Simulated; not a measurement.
# Mn3Sr4Tl8, PBE: a self-consistent calculation at fixed positions

Program: an electronic-structure code (development build), plane waves with its own PAW datasets. The cell is a crystal's, with a point defect. It was generated, and needn't be a real material.

## Input

Lengths are in Å, energies in eV and positions fractional. Keys for the starting density, mixing and convergence are left out.

```yaml
crystal:
  lattice:
    - [-0.042719, 9.038769, 0.012331]
    - [4.501848, -0.02136, 0.006283]
    - [2.22438, 2.233444, -11.360202]
  atoms:
    - { symbol: Mn, position: [0.384155, 0.242058, 0.483502], spin: 4.5 }
    - { symbol: Mn, position: [0.847213, 0.294431, 0.509375], spin: 4.5 }
    - { symbol: Mn, position: [0.124466, 0.645079, 0.497594], spin: -4.5 }
    - { symbol: Sr, position: [0.113865, 0.154846, 0.752508] }
    - { symbol: Sr, position: [0.556927, 0.021428, 0.809059] }
    - { symbol: Sr, position: [0.443266, 0.903726, 0.238005] }
    - { symbol: Sr, position: [0.917017, 0.939548, 0.216406] }
    - { symbol: Tl, position: [0.173695, 0.310088, 0.329552] }
    - { symbol: Tl, position: [0.652902, 0.334651, 0.359346] }
    - { symbol: Tl, position: [0.359815, 0.638989, 0.644693] }
    - { symbol: Tl, position: [0.839105, 0.621115, 0.662992] }
    - { symbol: Tl, position: [0.221819, 0.028721, 0.004338] }
    - { symbol: Tl, position: [0.757409, 0.979358, 0.011926] }
    - { symbol: Tl, position: [0.990839, 0.45078, 0.96848] }
    - { symbol: Tl, position: [0.480352, 0.485365, 0.990012] }
kpoints:
  mp_grid: { grid: [2, 4, 2], shift: [0.0, 0.0, 0.5] }
magnetization:
  spin_polarized: true
scf:
  occupations: { method: fermi_dirac }
hamiltonian:
  pseudopotentials: { kind: paw }
  xc: pbe
basis:
  ecutwfc: 420
```

## Result

- Free energy: -117423.0162 eV per cell, -7828.2011 eV per atom (its zero depends on the PAW datasets)
- Energy extrapolated to zero smearing: -117422.8140 eV per cell
- Valence electrons: 189
- k-points at the start of the run: 8
- Spin: collinear
- Total spin moment of the cell: about 3.5 μB

Electrons near each atom are the smooth valence density's integral over a sphere (radii in Å: Mn 1.40, Sr 1.40, Tl 1.40). The spheres may overlap, only waves up to 11 Å⁻¹ are summed, and the values aren't ionic charges. The spin moments are the program's own, from other spheres that don't overlap.

| Atom | Electrons | Spin moment, μB |
|---|---|---|
| Mn 1 | 14.03 | 3.73 |
| Mn 2 | 13.97 | 3.83 |
| Mn 3 | 13.94 | -3.91 |
| Sr 4 | 8.07 | -0.01 |
| Sr 5 | 8.07 | -0.01 |
| Sr 6 | 8.02 | -0.02 |
| Sr 7 | 8.04 | -0.02 |
| Tl 8 | 11.37 | 0.00 |
| Tl 9 | 11.42 | -0.03 |
| Tl 10 | 11.35 | -0.01 |
| Tl 11 | 11.36 | 0.00 |
| Tl 12 | 11.34 | -0.01 |
| Tl 13 | 11.35 | 0.01 |
| Tl 14 | 11.37 | -0.01 |
| Tl 15 | 11.34 | 0.00 |

Long-wave Fourier components of the smooth valence density, as its integral over the cell times exp(-iG·r), in electrons:

| h k l | d, Å | Re | Im |
|---|---|---|---|
| 0 0 1 | 11.366 | -16.1 | 0.59 |
| 1 0 0 | 8.870 | 5.53 | -9.76 |
| 1 0 1 | 7.753 | -4.26 | 10.5 |
| 1 0 -1 | 6.419 | -3.46 | 5.38 |
| 0 0 2 | 5.683 | 38.0 | 5.63 |
| 1 0 2 | 5.268 | 10.2 | -10.8 |
| 2 0 0 | 4.435 | -3.02 | 12.9 |
| 2 0 1 | 4.430 | 5.60 | -8.72 |
| 0 1 0 | 4.418 | -9.85 | -22.1 |
| 1 0 -2 | 4.415 | 3.48 | 1.62 |
| 0 1 1 | 4.414 | 14.1 | 3.25 |
| 1 -1 0 | 4.029 | -8.29 | -0.09 |
| 1 1 1 | 3.998 | 2.52 | -14.8 |
| 1 -1 -1 | 3.907 | 20.4 | 15.7 |

This state isn't known to be the ground state.
